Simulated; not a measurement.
# O6Tm2GdRe, PBE +U: a self-consistent calculation at fixed positions

Program: an electronic-structure code (development build), plane waves with its own PAW datasets. The cell is disordered. It was generated, and needn't be a real material.

## Input

Lengths are in Å, energies in eV and positions fractional. Keys for the starting density, mixing and convergence are left out.

```yaml
crystal:
  lattice:
    - [4.32137, -0.879733, -0.53674]
    - [0.024733, 5.797409, 0.448414]
    - [0.154773, -0.01073, 5.344041]
  atoms:
    - { symbol: O, position: [0.362565, 0.030823, 0.423015] }
    - { symbol: O, position: [0.43099, 0.634957, 0.423776] }
    - { symbol: O, position: [0.87147, 0.635801, 0.057307] }
    - { symbol: O, position: [0.516603, 0.554577, 0.155225] }
    - { symbol: O, position: [0.241279, 0.710983, 0.140765] }
    - { symbol: O, position: [0.661725, 0.531557, 0.649753] }
    - { symbol: Tm, position: [0.83163, 0.279856, 0.31529] }
    - { symbol: Tm, position: [0.568278, 0.87992, 0.815818] }
    - { symbol: Gd, position: [0.218544, 0.300295, 0.843505] }
    - { symbol: Re, position: [0.921064, 0.798525, 0.411396] }
  symmetry: { detect: false, time_reversal: true }
kpoints:
  mp_grid: { grid: [4, 3, 4], shift: [0.0, 0.5, 0.0] }
magnetization:
  spin_polarized: true
scf:
  occupations: { method: fermi_dirac, width: 0.1245 }
  lower_state_search: "off"
hamiltonian:
  pseudopotentials: { kind: paw }
  xc: pbe
  hubbard:
    projectors: all-electron-ortho-atomic
    sites:
      - { species: Gd, l: f, u_eff: 5.54 }
      - { species: Re, l: d, u_eff: 2.07 }
      - { species: Tm, l: f, u_eff: 3.36 }
basis:
  ecutwfc: 420
```

## Result

- Free energy: -49409.4232 eV per cell, -4940.9423 eV per atom (its zero depends on the PAW datasets)
- Energy extrapolated to zero smearing: -49409.2357 eV per cell
- Valence electrons: 115
- k-points at the start of the run: 26
- Spin: collinear
- Total spin moment of the cell: about 4.5 μB

Electrons near each atom are the smooth valence density's integral over a sphere (radii in Å: O 0.95, Tm 1.40, Gd 1.40, Re 1.40). The spheres may overlap, only waves up to 11 Å⁻¹ are summed, and the values aren't ionic charges. The spin moments are the program's own, from other spheres that don't overlap.

| Atom | Electrons | Spin moment, μB |
|---|---|---|
| O 1 | 5.57 | -0.02 |
| O 2 | 5.63 | -0.01 |
| O 3 | 5.65 | 0.01 |
| O 4 | 5.72 | -0.03 |
| O 5 | 5.64 | 0.00 |
| O 6 | 5.62 | -0.01 |
| Tm 7 | 21.03 | -1.29 |
| Tm 8 | 20.99 | -1.48 |
| Gd 9 | 15.71 | 7.03 |
| Re 10 | 13.60 | -0.20 |

Long-wave Fourier components of the smooth valence density, as its integral over the cell times exp(-iG·r), in electrons:

| h k l | d, Å | Re | Im |
|---|---|---|---|
| 0 1 0 | 5.685 | -3.45 | 7.06 |
| 0 0 1 | 5.315 | -3.50 | -5.47 |
| 1 0 0 | 4.337 | -7.48 | 13.9 |
| 0 1 1 | 4.000 | -8.94 | 12.8 |
| 1 -1 0 | 3.831 | -2.85 | 15.0 |
| 0 1 -1 | 3.775 | 2.33 | -9.50 |
| 1 0 -1 | 3.498 | -18.0 | 10.3 |
| 1 -1 -1 | 3.282 | 17.0 | -5.20 |
| 1 0 1 | 3.237 | 4.08 | -29.0 |
| 1 1 0 | 3.161 | -9.24 | -15.0 |
| 1 -1 1 | 2.959 | -10.4 | 25.2 |
| 0 2 0 | 2.842 | -21.0 | 15.0 |
| 1 1 -1 | 2.747 | -14.0 | 36.3 |
| 1 1 1 | 2.687 | -15.4 | -31.4 |

This state isn't known to be the ground state. An open f shell has many self-consistent states, and a run often ends in a higher one.
